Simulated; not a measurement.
# RbH, r2SCANh: a self-consistent calculation at fixed positions

Program: an electronic-structure code (development build), plane waves with its own PAW datasets. The cell is a known structure type with other elements put in, then strained and with its atoms displaced. It was generated, and needn't be a real material.

## Input

Lengths are in Å, energies in eV and positions fractional. Keys for the starting density, mixing and convergence are left out.

```yaml
crystal:
  lattice:
    - [0.021318, 2.941166, 2.986944]
    - [3.001402, 0.027842, 2.980421]
    - [3.017918, 2.951158, 0.011326]
  atoms:
    - { symbol: Rb, position: [0.022557, 0.982996, 0.034617] }
    - { symbol: H, position: [0.438424, 0.540073, 0.524465] }
kpoints:
  mp_grid: { grid: [3, 3, 3], shift: [0, 0, 0] }
magnetization:
  spin_polarized: false
scf:
  occupations: { method: fermi_dirac }
hamiltonian:
  pseudopotentials: { kind: paw }
  xc: r2scanh
basis:
  ecutwfc: 500
```

## Result

The hybrid ran on the mesh above. Its free energy and density were then corrected to a 5×5×5 mesh, by adding the change that an r2SCAN run showed between the two meshes.

- Free energy: -3294.2982 eV per cell, -1647.1491 eV per atom (its zero depends on the PAW datasets)
- Valence electrons: 10
- k-points at the start of the run: 14
- Spin: not polarised

Electrons near each atom are the smooth valence density's integral over a sphere (radii in Å: Rb 1.40, H 0.66). The spheres may overlap, only waves up to 11 Å⁻¹ are summed, and the values aren't ionic charges.

| Atom | Electrons |
|---|---|
| Rb 1 | 7.47 |
| H 2 | 0.61 |

Long-wave Fourier components of the smooth valence density, as the integral over the cell of the density times exp(-iG·r), in electrons:

| h k l | d, Å | Re | Im |
|---|---|---|---|
| 1 1 1 | 3.452 | 3.78 | -1.20 |
| 0 0 1 | 3.434 | 3.81 | -0.90 |
| 1 0 0 | 3.419 | 3.92 | -1.03 |
| 0 1 0 | 3.409 | 3.88 | 0.74 |
| 0 1 1 | 2.999 | 4.98 | -0.81 |
| 1 1 0 | 2.978 | 5.02 | -0.03 |
| 1 0 1 | 2.932 | 4.66 | -1.24 |
| 1 2 1 | 2.115 | 2.61 | -0.45 |
| 1 0 -1 | 2.111 | 2.57 | 0.42 |
| 1 1 2 | 2.110 | 2.41 | -1.06 |
| 2 1 1 | 2.096 | 2.40 | -0.63 |
| 1 -1 0 | 2.083 | 2.40 | -0.22 |
| 0 1 -1 | 2.083 | 2.45 | 0.61 |
| 1 2 2 | 1.812 | 0.90 | -0.30 |

This state isn't known to be the ground state.
